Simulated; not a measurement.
# Rh4Pd2, PBEsol with spin-orbit coupling: a self-consistent calculation at fixed positions

Program: an electronic-structure code (development build), plane waves with its own PAW datasets. The cell is a known structure type with other elements put in, at an estimated volume. It was generated, and needn't be a real material.

## Input

Lengths are in Å, energies in eV and positions fractional. Keys for the starting density, mixing and convergence are left out.

```yaml
crystal:
  lattice:
    - [0.0, 3.41091, 3.41091]
    - [3.41091, 0.0, 3.41091]
    - [3.41091, 3.41091, 0.0]
  atoms:
    - { symbol: Rh, position: [0.625, 0.625, 0.625], spin: 1, spin_axis: [0.70711, 0.70711, 0.0] }
    - { symbol: Rh, position: [0.125, 0.625, 0.625], spin: 1, spin_axis: [0.70711, 0.70711, 0.0] }
    - { symbol: Rh, position: [0.625, 0.625, 0.125], spin: 1, spin_axis: [0.70711, 0.70711, 0.0] }
    - { symbol: Rh, position: [0.625, 0.125, 0.625], spin: 1, spin_axis: [0.70711, 0.70711, 0.0] }
    - { symbol: Pd, position: [0.0, 0.0, 0.0], spin: 1, spin_axis: [0.70711, 0.70711, 0.0] }
    - { symbol: Pd, position: [0.25, 0.25, 0.25], spin: 1, spin_axis: [0.70711, 0.70711, 0.0] }
kpoints:
  mp_grid: { grid: [5, 5, 5], shift: [0.0, 0.0, 0.0] }
magnetization:
  noncollinear: true
  spin_orbit: true
scf:
  occupations: { method: fermi_dirac, width: 0.0428 }
hamiltonian:
  pseudopotentials: { kind: paw_fr }
  xc: pbesol
basis:
  ecutwfc: 420
```

## Result

- Free energy: -39176.1090 eV per cell, -6529.3515 eV per atom (its zero depends on the PAW datasets)
- Energy extrapolated to zero smearing: -39176.0688 eV per cell
- Valence electrons: 104
- k-points at the start of the run: 27
- Spin: spinor wavefunctions
- Total spin moment of the cell: about (0.1, 0.1, 0.0) μB

Electrons near each atom are the smooth valence density's integral over a sphere (radii in Å: Rh 1.40, Pd 1.40). The spheres may overlap, only waves up to 11 Å⁻¹ are summed, and the values aren't ionic charges. The spin moments are the program's own, under a smooth weight round each atom that overlaps its neighbours', so an atom can show some of a neighbour's spin and they needn't add up to the total.

| Atom | Electrons | Spin moment (x, y, z), μB |
|---|---|---|
| Rh 1 | 16.94 | 0.01, 0.01, 0.00 |
| Rh 2 | 16.94 | 0.01, 0.01, 0.00 |
| Rh 3 | 16.94 | 0.01, 0.01, 0.00 |
| Rh 4 | 16.94 | 0.01, 0.01, 0.00 |
| Pd 5 | 17.36 | 0.01, 0.01, 0.00 |
| Pd 6 | 17.36 | 0.01, 0.01, 0.00 |

Long-wave Fourier components of the smooth valence density, as its integral over the cell times exp(-iG·r), in electrons:

| h k l | d, Å | Re | Im |
|---|---|---|---|
| 0 0 1 | 3.939 | -4.27 | 4.27 |
| 0 1 0 | 3.939 | -4.27 | 4.27 |
| 1 0 0 | 3.939 | -4.27 | 4.27 |
| 1 1 1 | 3.939 | -4.27 | -4.27 |
| 0 1 -1 | 2.412 | 18.8 | 0.00 |
| 1 0 -1 | 2.412 | 18.8 | 0.00 |
| 1 1 2 | 2.412 | 18.8 | 0.00 |
| 1 2 1 | 2.412 | 18.8 | 0.00 |
| 1 -1 0 | 2.412 | 18.8 | 0.00 |
| 2 1 1 | 2.412 | 18.8 | 0.00 |
| 0 1 2 | 2.057 | 17.5 | 17.5 |
| 0 2 1 | 2.057 | 17.5 | 17.5 |
| 1 0 2 | 2.057 | 17.5 | 17.5 |
| 1 1 -1 | 2.057 | 17.5 | -17.5 |

This state isn't known to be the ground state.
